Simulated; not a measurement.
# Zr, a composed functional: a self-consistent calculation at fixed positions

Program: an electronic-structure code (development build), plane waves with its own PAW datasets. The cell is a known structure type with other elements put in, at an estimated volume. It was generated, and needn't be a real material.

## Input

Lengths are in Å, energies in eV and positions fractional. Keys for the starting density, mixing and convergence are left out.

```yaml
crystal:
  lattice:
    - [-1.741853, 1.741853, 1.434155]
    - [1.741853, -1.741853, 1.434155]
    - [1.741853, 1.741853, -1.434155]
  atoms:
    - { symbol: Zr, position: [0.0, 0.0, 0.0] }
kpoints:
  mp_grid: { grid: [5, 5, 5], shift: [0, 0, 0] }
magnetization:
  spin_polarized: false
scf:
  occupations: { method: fermi_dirac }
hamiltonian:
  pseudopotentials: { kind: paw }
  xc:
    exchange: hjs_pbesol
    correlation: pbesol
    exx: { coeff: 0.187, omega: 0.259 }
basis:
  ecutwfc: 420
```

## Result

The hybrid ran on the mesh above. Its free energy and density were then corrected to a 8×8×7 mesh, by adding the change that a PBEsol run showed between the two meshes.

- Free energy: -4141.1810 eV per cell, -4141.1810 eV per atom (its zero depends on the PAW datasets)
- Valence electrons: 12
- k-points at the start of the run: 18
- Spin: not polarised

Electrons near each atom are the smooth valence density's integral over a sphere (radii in Å: Zr 1.40). The spheres may overlap, only waves up to 11 Å⁻¹ are summed, and the values aren't ionic charges.

| Atom | Electrons |
|---|---|
| Zr 1 | 10.64 |

Long-wave Fourier components of the smooth valence density, as its integral over the cell times exp(-iG·r), in electrons:

| h k l | d, Å | Re | Im |
|---|---|---|---|
| 0 0 1 | 2.463 | 4.55 | 0.00 |
| 1 -1 0 | 2.463 | 4.55 | 0.00 |
| 0 1 0 | 2.214 | 3.82 | 0.00 |
| 0 1 -1 | 2.214 | 3.81 | 0.00 |
| 1 0 0 | 2.214 | 3.82 | 0.00 |
| 1 0 -1 | 2.214 | 3.81 | 0.00 |
| 1 -1 1 | 1.742 | 2.28 | 0.00 |
| 1 -1 -1 | 1.742 | 2.28 | 0.00 |
| 1 1 -1 | 1.434 | 1.19 | 0.00 |
| 1 0 1 | 1.369 | 0.92 | 0.00 |
| 1 0 -2 | 1.369 | 0.92 | 0.00 |
| 0 1 1 | 1.369 | 0.92 | 0.00 |
| 0 1 -2 | 1.369 | 0.92 | 0.00 |
| 1 -2 0 | 1.369 | 0.92 | 0.00 |

This state isn't known to be the ground state.
